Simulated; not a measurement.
# CsSe2Zr, PBE: a self-consistent calculation at fixed positions

Program: an electronic-structure code (development build), plane waves with its own PAW datasets. The system is an isolated atom, molecule or cluster in a periodic box.

## Input

Lengths are in Å, energies in eV and positions fractional. Keys for the starting density, mixing and convergence are left out.

```yaml
crystal:
  lattice:
    - [10.911462, 0.0, 0.0]
    - [0.0, 12.735794, 0.0]
    - [0.0, 0.0, 9.431123]
  atoms:
    - { symbol: Cs, position: [0.648942338, 0.699229395, 0.406160797] }
    - { symbol: Se, position: [0.550197395, 0.47520686, 0.566578524] }
    - { symbol: Zr, position: [0.54049494, 0.300770605, 0.583653532] }
    - { symbol: Se, position: [0.351057662, 0.334306332, 0.593839203] }
kpoints:
  mp_grid: { grid: [1, 1, 1], shift: [0.0, 0.0, 0.0] }
magnetization:
  spin_polarized: true
scf:
  occupations: { method: fermi_dirac, width: 0.0776 }
hamiltonian:
  pseudopotentials: { kind: paw }
  xc: pbe
basis:
  ecutwfc: 420
```

## Result

- Free energy: -20790.7456 eV per cell, -5197.6864 eV per atom (its zero depends on the PAW datasets)
- Energy extrapolated to zero smearing: -20790.7407 eV per cell
- Valence electrons: 53
- k-points at the start of the run: 1
- Spin: collinear
- Total spin moment of the cell: about -1.0 μB

Electrons near each atom are the smooth valence density's integral over a sphere (radii in Å: Cs 1.40, Se 1.40, Zr 1.40). The spheres may overlap, only waves up to 11 Å⁻¹ are summed, and the values aren't ionic charges. The spin moments are the program's own, from other spheres that don't overlap.

| Atom | Electrons | Spin moment, μB |
|---|---|---|
| Cs 1 | 6.67 | 0.00 |
| Se 2 | 15.26 | 0.01 |
| Zr 3 | 10.66 | -0.19 |
| Se 4 | 15.39 | 0.02 |

Long-wave Fourier components of the smooth valence density, as its integral over the cell times exp(-iG·r), in electrons:

| h k l | d, Å | Re | Im |
|---|---|---|---|
| 0 1 0 | 12.736 | -29.9 | -19.5 |
| 1 0 0 | 10.912 | -39.7 | 1.20 |
| 0 0 1 | 9.431 | -42.8 | 16.3 |
| 1 1 0 | 8.286 | 10.6 | 14.4 |
| 1 -1 0 | 8.286 | 36.6 | -17.0 |
| 0 1 1 | 7.579 | 41.6 | 5.12 |
| 0 1 -1 | 7.579 | 8.03 | 26.7 |
| 1 0 1 | 7.135 | 39.1 | -14.5 |
| 1 0 -1 | 7.135 | 25.7 | 12.3 |
| 0 2 0 | 6.368 | -6.17 | 19.3 |
| 1 1 1 | 6.225 | -23.3 | -4.14 |
| 1 1 -1 | 6.225 | 3.61 | -18.9 |
| 1 -1 1 | 6.225 | -20.3 | 24.5 |
| 1 -1 -1 | 6.225 | -39.5 | 3.85 |

This state isn't known to be the ground state.
